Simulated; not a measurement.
# Cl6C2H2, PBE: a self-consistent calculation at fixed positions

Program: an electronic-structure code (development build), plane waves with its own PAW datasets. The cell is a known structure type with other elements put in, at an estimated volume. It was generated, and needn't be a real material.

## Input

Lengths are in Å, energies in eV and positions fractional. Keys for the starting density, mixing and convergence are left out.

```yaml
crystal:
  lattice:
    - [6.053648, 0.0, 0.0]
    - [-3.026824, 5.242617, 0.0]
    - [0.0, 0.0, 6.858416]
  atoms:
    - { symbol: Cl, position: [0.69166, 0.63432, 0.0] }
    - { symbol: Cl, position: [0.05734, 0.69166, 0.5] }
    - { symbol: Cl, position: [0.36568, 0.05734, 0.0] }
    - { symbol: Cl, position: [0.30834, 0.36568, 0.5] }
    - { symbol: Cl, position: [0.94266, 0.30834, 0.0] }
    - { symbol: Cl, position: [0.63432, 0.94266, 0.5] }
    - { symbol: C, position: [0.6667, 0.3333, 0.08] }
    - { symbol: C, position: [0.3334, 0.6667, 0.58] }
    - { symbol: H, position: [0.6667, 0.3333, 0.231] }
    - { symbol: H, position: [0.3334, 0.6667, 0.731] }
kpoints:
  mp_grid: { grid: [4, 4, 3], shift: [0.0, 0.0, 0.5] }
magnetization:
  spin_polarized: false
scf:
  occupations: { method: fermi_dirac, width: 0.0254 }
  lower_state_search: "off"
hamiltonian:
  pseudopotentials: { kind: paw }
  xc: pbe
basis:
  ecutwfc: 420
```

## Result

- Free energy: -7012.3277 eV per cell, -701.2328 eV per atom (its zero depends on the PAW datasets)
- Energy extrapolated to zero smearing: -7012.3277 eV per cell
- Valence electrons: 52
- k-points at the start of the run: 26
- Spin: not polarised

Electrons near each atom are the smooth valence density's integral over a sphere (radii in Å: Cl 1.28, C 1.06, H 0.66). The spheres may overlap, only waves up to 11 Å⁻¹ are summed, and the values aren't ionic charges.

| Atom | Electrons |
|---|---|
| Cl 1 | 6.26 |
| Cl 2 | 6.26 |
| Cl 3 | 6.26 |
| Cl 4 | 6.26 |
| Cl 5 | 6.26 |
| Cl 6 | 6.26 |
| C 7 | 4.11 |
| C 8 | 4.11 |
| H 9 | 0.94 |
| H 10 | 0.94 |

Long-wave Fourier components of the smooth valence density, as its integral over the cell times exp(-iG·r), in electrons:

| h k l | d, Å | Re | Im |
|---|---|---|---|
| 0 1 0 | 5.243 | -4.96 | 0.00 |
| 1 0 0 | 5.243 | -4.96 | 0.00 |
| 1 -1 0 | 5.243 | -4.96 | 0.00 |
| 0 1 1 | 4.165 | -3.57 | -9.64 |
| 0 1 -1 | 4.165 | 3.57 | -9.64 |
| 1 0 1 | 4.165 | 3.57 | 9.64 |
| 1 0 -1 | 4.165 | -3.57 | 9.64 |
| 1 -1 1 | 4.165 | -3.57 | -9.64 |
| 1 -1 -1 | 4.165 | 3.57 | -9.64 |
| 0 0 2 | 3.429 | 25.3 | -4.77 |
| 1 1 0 | 3.027 | -3.89 | 0.00 |
| 1 -2 0 | 3.027 | -3.89 | 0.00 |
| 2 -1 0 | 3.027 | -3.89 | 0.00 |
| 0 1 2 | 2.870 | -1.09 | 1.85 |

This state isn't known to be the ground state.
